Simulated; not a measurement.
# Ge2Co2As2F2, PBE +U: a self-consistent calculation at fixed positions

Program: an electronic-structure code (development build), plane waves with its own PAW datasets. The cell is a known structure type with other elements put in, then strained and with its atoms displaced. It was generated, and needn't be a real material.

## Input

Lengths are in Å, energies in eV and positions fractional. Keys for the starting density, mixing and convergence are left out.

```yaml
crystal:
  lattice:
    - [3.748732, -0.07967, 0.007855]
    - [-0.07967, 3.738216, -0.017503]
    - [0.016376, -0.036489, 7.891246]
  atoms:
    - { symbol: Ge, position: [0.229676, 0.223288, 0.134277] }
    - { symbol: Ge, position: [0.754228, 0.738144, 0.861478] }
    - { symbol: Co, position: [0.763346, 0.247934, 0.508191], spin: 3.0 }
    - { symbol: Co, position: [0.232877, 0.754627, 0.485802], spin: 3.0 }
    - { symbol: As, position: [0.25389, 0.219144, 0.65063] }
    - { symbol: As, position: [0.732108, 0.718794, 0.335737] }
    - { symbol: F, position: [0.744517, 0.260516, 0.983241] }
    - { symbol: F, position: [0.243826, 0.70115, 0.992049] }
kpoints:
  mp_grid: { grid: [5, 5, 3], shift: [0.0, 0.5, 0.5] }
magnetization:
  spin_polarized: true
scf:
  occupations: { method: fermi_dirac, width: 0.1151 }
hamiltonian:
  pseudopotentials: { kind: paw }
  xc: pbe
  hubbard:
    projectors: all-electron-ortho-atomic
    sites: [{ species: Co, l: d, u_eff: 1.31 }]
basis:
  ecutwfc: 420
```

## Result

- Free energy: -30166.9896 eV per cell, -3770.8737 eV per atom (its zero depends on the PAW datasets)
- Energy extrapolated to zero smearing: -30166.9208 eV per cell
- Valence electrons: 106
- k-points at the start of the run: 38
- Spin: collinear
- Total spin moment of the cell: about 0.9 μB

Electrons near each atom are the smooth valence density's integral over a sphere (radii in Å: Ge 1.40, Co 1.39, As 1.40, F 0.96). The spheres may overlap, only waves up to 11 Å⁻¹ are summed, and the values aren't ionic charges. The spin moments are the program's own, from other spheres that don't overlap.

| Atom | Electrons | Spin moment, μB |
|---|---|---|
| Ge 1 | 12.57 | 0.01 |
| Ge 2 | 12.70 | 0.00 |
| Co 3 | 17.36 | 0.40 |
| Co 4 | 17.37 | 0.41 |
| As 5 | 14.70 | 0.00 |
| As 6 | 14.54 | 0.00 |
| F 7 | 6.77 | 0.00 |
| F 8 | 6.78 | 0.00 |

Long-wave Fourier components of the smooth valence density, as its integral over the cell times exp(-iG·r), in electrons:

| h k l | d, Å | Re | Im |
|---|---|---|---|
| 0 0 1 | 7.891 | -17.3 | 0.00 |
| 0 0 2 | 3.946 | 27.3 | 2.01 |
| 1 0 0 | 3.746 | 2.77 | 0.05 |
| 0 1 0 | 3.736 | -0.59 | -0.15 |
| 1 0 1 | 3.389 | -0.27 | 0.56 |
| 0 1 -1 | 3.388 | -6.81 | -1.05 |
| 1 0 -1 | 3.379 | -1.20 | 0.58 |
| 0 1 1 | 3.364 | 2.49 | 1.93 |
| 0 1 -2 | 2.725 | 36.2 | 3.44 |
| 1 0 2 | 2.722 | -29.4 | -3.39 |
| 1 0 -2 | 2.711 | 34.7 | -0.37 |
| 1 -1 0 | 2.703 | 2.67 | -3.73 |
| 0 1 2 | 2.700 | -38.3 | -7.84 |
| 0 0 3 | 2.630 | -10.3 | 2.71 |

This state isn't known to be the ground state.
